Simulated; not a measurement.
# Si2Cu2Lu2, r2SCAN +U: a self-consistent calculation at fixed positions

Program: an electronic-structure code (development build), plane waves with its own PAW datasets. The cell is strained, with displaced atoms. It was generated, and needn't be a real material.

## Input

Lengths are in Å, energies in eV and positions fractional. Keys for the starting density, mixing and convergence are left out.

```yaml
crystal:
  lattice:
    - [2.050675, 3.558092, -0.050565]
    - [-2.154072, 3.617788, -0.124139]
    - [0.125415, -0.171936, 7.177064]
  atoms:
    - { symbol: Si, position: [0.332674, 0.319852, 0.743417] }
    - { symbol: Si, position: [0.674057, 0.664648, 0.244229] }
    - { symbol: Cu, position: [0.338916, 0.335371, 0.250961] }
    - { symbol: Cu, position: [0.654742, 0.670349, 0.754122] }
    - { symbol: Lu, position: [0.007617, 0.000499, 0.99037] }
    - { symbol: Lu, position: [0.998268, 0.998305, 0.499192] }
kpoints:
  mp_grid: { grid: [5, 5, 3], shift: [0.5, 0.5, 0.0] }
magnetization:
  spin_polarized: false
scf:
  occupations: { method: fermi_dirac }
  lower_state_search: "off"
hamiltonian:
  pseudopotentials: { kind: paw }
  xc: r2scan
  hubbard:
    projectors: all-electron-ortho-atomic
    sites: [{ species: Cu, l: d, u_eff: 1.77 }]
basis:
  ecutwfc: 500
```

## Result

- Free energy: -44031.4586 eV per cell, -7338.5764 eV per atom (its zero depends on the PAW datasets)
- Energy extrapolated to zero smearing: -44031.4340 eV per cell
- Valence electrons: 96
- k-points at the start of the run: 38
- Spin: not polarised

Electrons near each atom are the smooth valence density's integral over a sphere (radii in Å: Si 1.40, Cu 1.40, Lu 1.40). The spheres may overlap, only waves up to 11 Å⁻¹ are summed, and the values aren't ionic charges.

| Atom | Electrons |
|---|---|
| Si 1 | 3.51 |
| Si 2 | 3.47 |
| Cu 3 | 18.82 |
| Cu 4 | 18.84 |
| Lu 5 | 22.82 |
| Lu 6 | 22.83 |

Eigenvalues of the Hubbard occupation matrices (for one spin):

- Cu 3 3d: 0.96 0.96 0.98 0.98 0.98
- Cu 4 3d: 0.96 0.96 0.98 0.98 0.98

Long-wave Fourier components of the smooth valence density, as the integral over the cell of the density times exp(-iG·r), in electrons:

| h k l | d, Å | Re | Im |
|---|---|---|---|
| 0 0 1 | 7.168 | 0.30 | 1.26 |
| 0 1 0 | 3.669 | 20.7 | 0.33 |
| 0 0 2 | 3.584 | 2.83 | 3.21 |
| 1 1 0 | 3.584 | 21.4 | -0.64 |
| 1 0 0 | 3.582 | 18.8 | -1.01 |
| 0 1 -1 | 3.340 | 23.7 | -1.34 |
| 1 1 -1 | 3.268 | -24.9 | -2.82 |
| 1 0 1 | 3.211 | -23.0 | -0.11 |
| 1 0 -1 | 3.198 | 22.5 | -0.98 |
| 0 1 1 | 3.197 | -23.9 | 1.86 |
| 1 1 1 | 3.146 | 24.4 | -0.83 |
| 0 1 -2 | 2.636 | 46.2 | -1.77 |
| 1 1 -2 | 2.597 | 43.6 | -2.14 |
| 1 0 2 | 2.540 | 45.5 | 1.32 |

This state isn't known to be the ground state.
